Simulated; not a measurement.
# Li6As2, a composed functional: a self-consistent calculation at fixed positions

Program: an electronic-structure code (development build), plane waves with its own PAW datasets. The cell is a known structure type with other elements put in, at an estimated volume. It was generated, and needn't be a real material.

## Input

Lengths are in Å, energies in eV and positions fractional. Keys for the starting density, mixing and convergence are left out.

```yaml
crystal:
  lattice:
    - [4.339246, 0.0, 0.0]
    - [-2.169623, 3.757903, 0.0]
    - [0.0, 0.0, 7.754327]
  atoms:
    - { symbol: Li, position: [0.0, 0.0, 0.25] }
    - { symbol: Li, position: [0.0, 0.0, 0.75] }
    - { symbol: Li, position: [0.3333, 0.6667, 0.5839] }
    - { symbol: Li, position: [0.6666, 0.3333, 0.0839] }
    - { symbol: Li, position: [0.3333, 0.6667, 0.9161] }
    - { symbol: Li, position: [0.6667, 0.3334, 0.4161] }
    - { symbol: As, position: [0.3333, 0.6667, 0.25] }
    - { symbol: As, position: [0.6666, 0.3333, 0.75] }
kpoints:
  mp_grid: { grid: [3, 3, 2], shift: [0, 0, 0] }
magnetization:
  spin_polarized: false
scf:
  occupations: { method: fermi_dirac, width: 0.0725 }
hamiltonian:
  pseudopotentials: { kind: paw }
  xc:
    exchange: pbe
    correlation: pbe
    exx: { coeff: 0.197, omega: 0.182 }
basis:
  ecutwfc: 420
```

## Result

The hybrid ran on the mesh above. Its free energy and density were then corrected to a 5×5×3 mesh, by adding the change that a PBE run showed between the two meshes.

- Free energy: -10948.6768 eV per cell, -1368.5846 eV per atom (its zero depends on the PAW datasets)
- Valence electrons: 48
- k-points at the start of the run: 10
- Spin: not polarised

Electrons near each atom are the smooth valence density's integral over a sphere (radii in Å: Li 1.40, As 1.40). The spheres may overlap, only waves up to 11 Å⁻¹ are summed, and the values aren't ionic charges.

| Atom | Electrons |
|---|---|
| Li 1 | 2.91 |
| Li 2 | 2.91 |
| Li 3 | 2.72 |
| Li 4 | 2.72 |
| Li 5 | 2.72 |
| Li 6 | 2.72 |
| As 7 | 14.18 |
| As 8 | 14.18 |

Long-wave Fourier components of the smooth valence density, as its integral over the cell times exp(-iG·r), in electrons:

| h k l | d, Å | Re | Im |
|---|---|---|---|
| 0 0 2 | 3.877 | -23.7 | 0.00 |
| 0 1 0 | 3.758 | -11.6 | 0.00 |
| 1 0 0 | 3.758 | -11.6 | 0.00 |
| 1 -1 0 | 3.758 | -11.6 | 0.00 |
| 0 1 1 | 3.382 | 15.5 | 0.00 |
| 0 1 -1 | 3.382 | -15.5 | 0.00 |
| 1 0 1 | 3.382 | -15.5 | -0.01 |
| 1 0 -1 | 3.382 | 15.5 | 0.00 |
| 1 -1 1 | 3.382 | 15.5 | 0.00 |
| 1 -1 -1 | 3.382 | -15.5 | 0.00 |
| 0 1 2 | 2.698 | 4.03 | 0.00 |
| 0 1 -2 | 2.698 | 4.04 | 0.00 |
| 1 0 2 | 2.698 | 4.04 | 0.00 |
| 1 0 -2 | 2.698 | 4.04 | 0.00 |

This state isn't known to be the ground state.
